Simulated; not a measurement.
# HIn3, r2SCANh: a self-consistent calculation at fixed positions

Program: an electronic-structure code (development build), plane waves with its own PAW datasets. The cell is a known structure type with other elements put in, at an estimated volume. It was generated, and needn't be a real material.

## Input

Lengths are in Å, energies in eV and positions fractional. Keys for the starting density, mixing and convergence are left out.

```yaml
crystal:
  lattice:
    - [4.317523, 0.0, 0.0]
    - [0.0, 4.317523, 0.0]
    - [0.0, 0.0, 4.317523]
  atoms:
    - { symbol: H, position: [0.0, 0.0, 0.0] }
    - { symbol: In, position: [0.0, 0.5, 0.5] }
    - { symbol: In, position: [0.5, 0.0, 0.5] }
    - { symbol: In, position: [0.5, 0.5, 0.0] }
kpoints:
  mp_grid: { grid: [3, 3, 3], shift: [0, 0, 0] }
magnetization:
  spin_polarized: false
scf:
  occupations: { method: fermi_dirac }
hamiltonian:
  pseudopotentials: { kind: paw }
  xc: r2scanh
basis:
  ecutwfc: 500
```

## Result

The hybrid ran on the mesh above. Its free energy and density were then corrected to a 4×4×4 mesh, by adding the change that an r2SCAN run showed between the two meshes.

- Free energy: -16849.0535 eV per cell, -4212.2634 eV per atom (its zero depends on the PAW datasets)
- Valence electrons: 40
- k-points at the start of the run: 4
- Spin: not polarised

Electrons near each atom are the smooth valence density's integral over a sphere (radii in Å: H 0.66, In 1.40). The spheres may overlap, only waves up to 11 Å⁻¹ are summed, and the values aren't ionic charges.

| Atom | Electrons |
|---|---|
| H 1 | 0.53 |
| In 2 | 11.46 |
| In 3 | 11.46 |
| In 4 | 11.46 |

Long-wave Fourier components of the smooth valence density, as its integral over the cell times exp(-iG·r), in electrons:

| h k l | d, Å | Re | Im |
|---|---|---|---|
| 0 0 1 | 4.317 | -8.80 | 0.00 |
| 0 1 0 | 4.317 | -8.80 | 0.00 |
| 1 0 0 | 4.317 | -8.80 | 0.00 |
| 0 1 1 | 3.053 | -6.85 | 0.00 |
| 0 1 -1 | 3.053 | -6.85 | 0.00 |
| 1 0 1 | 3.053 | -6.85 | 0.00 |
| 1 0 -1 | 3.053 | -6.85 | 0.00 |
| 1 1 0 | 3.053 | -6.85 | 0.00 |
| 1 -1 0 | 3.053 | -6.85 | 0.00 |
| 1 1 1 | 2.493 | 19.5 | 0.00 |
| 1 1 -1 | 2.493 | 19.5 | 0.00 |
| 1 -1 1 | 2.493 | 19.5 | 0.00 |
| 1 -1 -1 | 2.493 | 19.5 | 0.00 |
| 0 0 2 | 2.159 | 16.2 | 0.00 |

This state isn't known to be the ground state.
